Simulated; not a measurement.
# As2, PBE: a self-consistent calculation at fixed positions

Program: an electronic-structure code (development build), plane waves with its own PAW datasets. The system is an isolated atom, molecule or cluster in a periodic box.

## Input

Lengths are in Å, energies in eV and positions fractional. Keys for the starting density, mixing and convergence are left out.

```yaml
crystal:
  lattice:
    - [14.10299, 0.0, 0.0]
    - [0.0, 12.025739, 0.0]
    - [0.0, 0.0, 8.638838]
  atoms:
    - { symbol: As, position: [0.849631, 0.196988, 0.523196] }
    - { symbol: As, position: [0.020301, 0.281494, 0.517546] }
kpoints:
  mp_grid: { grid: [1, 1, 1], shift: [0.0, 0.0, 0.0] }
magnetization:
  spin_polarized: false
scf:
  occupations: { method: methfessel_paxton, width: 0.1634 }
  lower_state_search: "off"
hamiltonian:
  pseudopotentials: { kind: paw }
  xc: pbe
basis:
  ecutwfc: 420
```

## Result

- Free energy: -9708.8658 eV per cell, -4854.4329 eV per atom (its zero depends on the PAW datasets)
- Energy extrapolated to zero smearing: -9708.8658 eV per cell
- Valence electrons: 30
- k-points at the start of the run: 1
- Spin: not polarised

Electrons near each atom are the smooth valence density's integral over a sphere (radii in Å: As 1.40). The spheres may overlap, only waves up to 11 Å⁻¹ are summed, and the values aren't ionic charges.

| Atom | Electrons |
|---|---|
| As 1 | 13.53 |
| As 2 | 13.53 |

Long-wave Fourier components of the smooth valence density, as its integral over the cell times exp(-iG·r), in electrons:

| h k l | d, Å | Re | Im |
|---|---|---|---|
| 1 0 0 | 14.103 | 23.2 | 10.0 |
| 0 1 0 | 12.026 | 1.89 | -28.0 |
| 1 1 0 | 9.151 | 9.10 | -17.6 |
| 1 -1 0 | 9.151 | -9.15 | 25.8 |
| 0 0 1 | 8.639 | -28.0 | 3.60 |
| 1 0 1 | 7.367 | -23.1 | -6.65 |
| 1 0 -1 | 7.367 | -20.2 | -12.0 |
| 2 0 0 | 7.051 | 9.08 | 9.67 |
| 0 1 1 | 7.016 | 1.60 | 26.5 |
| 0 1 -1 | 7.016 | -5.11 | 25.8 |
| 1 1 1 | 6.282 | -6.50 | 17.9 |
| 1 1 -1 | 6.282 | -10.4 | 15.1 |
| 1 -1 1 | 6.282 | 5.48 | -25.4 |
| 1 -1 -1 | 6.282 | 11.6 | -22.9 |

This state isn't known to be the ground state.
